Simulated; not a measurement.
# Zr4P2S2, ωPBEh: a self-consistent calculation at fixed positions

Program: an electronic-structure code (development build), plane waves with its own PAW datasets. The cell is a known structure type with other elements put in, then strained and with its atoms displaced. It was generated, and needn't be a real material.

## Input

Lengths are in Å, energies in eV and positions fractional. Keys for the starting density, mixing and convergence are left out.

```yaml
crystal:
  lattice:
    - [1.926963, 3.136574, -0.063522]
    - [-1.784774, 3.054481, -0.099997]
    - [0.130069, -0.336654, 13.097729]
  atoms:
    - { symbol: Zr, position: [0.368161, 0.311685, 0.083151] }
    - { symbol: Zr, position: [0.674154, 0.65227, 0.587014] }
    - { symbol: Zr, position: [0.327334, 0.37035, 0.391903] }
    - { symbol: Zr, position: [0.645525, 0.691033, 0.898765] }
    - { symbol: P, position: [0.032402, 0.007315, 0.991375] }
    - { symbol: P, position: [0.991457, 0.022916, 0.497258] }
    - { symbol: S, position: [0.645271, 0.659564, 0.257574] }
    - { symbol: S, position: [0.368, 0.310563, 0.745615] }
kpoints:
  mp_grid: { grid: [3, 4, 1], shift: [0, 0, 0] }
magnetization:
  spin_polarized: false
scf:
  occupations: { method: fermi_dirac }
hamiltonian:
  pseudopotentials: { kind: paw }
  xc: wpbeh
basis:
  ecutwfc: 420
```

## Result

The hybrid ran on the mesh above. Its free energy and density were then corrected to a 6×6×2 mesh, by adding the change that a PBE run showed between the two meshes.

- Free energy: -20069.5851 eV per cell, -2508.6981 eV per atom (its zero depends on the PAW datasets)
- Valence electrons: 70
- k-points at the start of the run: 7
- Spin: not polarised

Electrons near each atom are the smooth valence density's integral over a sphere (radii in Å: Zr 1.40, P 1.39, S 1.32). The spheres may overlap, only waves up to 11 Å⁻¹ are summed, and the values aren't ionic charges.

| Atom | Electrons |
|---|---|
| Zr 1 | 10.28 |
| Zr 2 | 10.27 |
| Zr 3 | 10.14 |
| Zr 4 | 10.24 |
| P 5 | 5.60 |
| P 6 | 5.49 |
| S 7 | 5.37 |
| S 8 | 5.33 |

Long-wave Fourier components of the smooth valence density, as its integral over the cell times exp(-iG·r), in electrons:

| h k l | d, Å | Re | Im |
|---|---|---|---|
| 0 0 1 | 13.082 | 0.01 | 0.04 |
| 0 0 2 | 6.541 | 12.9 | 2.63 |
| 0 0 3 | 4.361 | 2.55 | 0.71 |
| 0 0 4 | 3.271 | -7.36 | -4.26 |
| 1 0 0 | 3.246 | -13.8 | 0.23 |
| 1 0 -1 | 3.157 | 5.15 | -1.14 |
| 1 0 1 | 3.144 | -9.01 | -1.00 |
| 0 1 0 | 3.117 | -10.8 | -0.04 |
| 1 1 0 | 3.090 | -8.69 | -0.16 |
| 0 1 -1 | 3.063 | 9.14 | -2.15 |
| 1 1 -1 | 3.043 | -7.86 | 1.46 |
| 0 1 1 | 3.002 | -3.82 | 0.20 |
| 1 1 1 | 2.972 | 6.01 | -0.51 |
| 1 0 -2 | 2.918 | 0.55 | 0.22 |

This state isn't known to be the ground state.
